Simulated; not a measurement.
# InBr, revPBE: a self-consistent calculation at fixed positions

Program: an electronic-structure code (development build), plane waves with its own PAW datasets. The cell is a known structure type with other elements put in, then strained and with its atoms displaced. It was generated, and needn't be a real material.

## Input

Lengths are in Å, energies in eV and positions fractional. Keys for the starting density, mixing and convergence are left out.

```yaml
crystal:
  lattice:
    - [4.008418, 0.045742, 0.061249]
    - [0.045742, 3.995049, -0.086787]
    - [0.061249, -0.086787, 3.903898]
  atoms:
    - { symbol: In, position: [0.972521, 0.085427, 0.940578] }
    - { symbol: Br, position: [0.465563, 0.465259, 0.485639] }
kpoints:
  mp_grid: { grid: [5, 5, 5], shift: [0.0, 0.5, 0.5] }
magnetization:
  spin_polarized: false
scf:
  occupations: { method: methfessel_paxton, width: 0.2483 }
  lower_state_search: "off"
hamiltonian:
  pseudopotentials: { kind: paw }
  xc: revpbe
basis:
  ecutwfc: 420
```

## Result

- Free energy: -8392.7496 eV per cell, -4196.3748 eV per atom (its zero depends on the PAW datasets)
- Energy extrapolated to zero smearing: -8392.7496 eV per cell
- Valence electrons: 20
- k-points at the start of the run: 63
- Spin: not polarised

Electrons near each atom are the smooth valence density's integral over a sphere (radii in Å: In 1.40, Br 1.40). The spheres may overlap, only waves up to 11 Å⁻¹ are summed, and the values aren't ionic charges.

| Atom | Electrons |
|---|---|
| In 1 | 11.24 |
| Br 2 | 6.06 |

Long-wave Fourier components of the smooth valence density, as the integral over the cell of the density times exp(-iG·r), in electrons:

| h k l | d, Å | Re | Im |
|---|---|---|---|
| 1 0 0 | 4.006 | 4.86 | 0.66 |
| 0 1 0 | 3.991 | 3.74 | -5.62 |
| 0 0 1 | 3.900 | 4.27 | 2.93 |
| 1 1 0 | 2.862 | 9.15 | -1.44 |
| 0 1 -1 | 2.853 | 7.04 | -5.33 |
| 1 0 1 | 2.840 | 8.61 | 4.50 |
| 1 -1 0 | 2.794 | 7.88 | 4.58 |
| 1 0 -1 | 2.751 | 9.22 | -1.08 |
| 0 1 1 | 2.729 | 9.09 | -0.39 |
| 1 -1 1 | 2.331 | 1.33 | 5.06 |
| 1 1 -1 | 2.317 | 3.00 | -4.39 |
| 1 1 1 | 2.297 | 4.59 | -0.63 |
| 1 -1 -1 | 2.216 | 4.02 | 1.92 |
| 2 0 0 | 2.003 | 5.17 | 1.93 |

This state isn't known to be the ground state.
